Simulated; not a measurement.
# NaP, PBE: a self-consistent calculation at fixed positions

Program: an electronic-structure code (development build), plane waves with its own PAW datasets. The system is an isolated atom, molecule or cluster in a periodic box.

## Input

Lengths are in Å, energies in eV and positions fractional. Keys for the starting density, mixing and convergence are left out.

```yaml
crystal:
  lattice:
    - [8.75723, 0.0, 0.0]
    - [0.0, 9.2578, 0.0]
    - [0.0, 0.0, 10.888083]
  atoms:
    - { symbol: Na, position: [0.552215, 0.205697, 0.634348] }
    - { symbol: P, position: [0.809752, 0.279785, 0.788217] }
kpoints:
  mp_grid: { grid: [1, 1, 1], shift: [0.0, 0.0, 0.0] }
magnetization:
  spin_polarized: false
scf:
  occupations: { method: fermi_dirac }
  lower_state_search: "off"
hamiltonian:
  pseudopotentials: { kind: paw }
  xc: pbe
basis:
  ecutwfc: 420
```

## Result

- Free energy: -2238.2771 eV per cell, -1119.1385 eV per atom (its zero depends on the PAW datasets)
- Energy extrapolated to zero smearing: -2238.1192 eV per cell
- Valence electrons: 14
- k-points at the start of the run: 1
- Spin: not polarised

Electrons near each atom are the smooth valence density's integral over a sphere (radii in Å: Na 1.40, P 1.39). The spheres may overlap, only waves up to 11 Å⁻¹ are summed, and the values aren't ionic charges.

| Atom | Electrons |
|---|---|
| Na 1 | 8.15 |
| P 2 | 3.87 |

Long-wave Fourier components of the smooth valence density, as its integral over the cell times exp(-iG·r), in electrons:

| h k l | d, Å | Re | Im |
|---|---|---|---|
| 0 0 1 | 10.888 | -4.30 | 11.1 |
| 0 1 0 | 9.258 | 1.34 | -12.7 |
| 1 0 0 | 8.757 | -5.99 | 7.18 |
| 0 1 1 | 7.053 | 8.38 | 4.95 |
| 0 1 -1 | 7.053 | -11.7 | 3.24 |
| 1 0 1 | 6.824 | -0.59 | -5.02 |
| 1 0 -1 | 6.824 | 11.3 | 3.32 |
| 1 1 0 | 6.362 | 4.06 | 5.73 |
| 1 -1 0 | 6.362 | -8.70 | -5.72 |
| 1 1 1 | 5.493 | -3.52 | -2.07 |
| 1 1 -1 | 5.493 | 4.31 | -9.13 |
| 1 -1 1 | 5.493 | 6.20 | -2.64 |
| 1 -1 -1 | 5.493 | -2.01 | 11.4 |
| 0 0 2 | 5.444 | -4.36 | -6.01 |

This state isn't known to be the ground state.
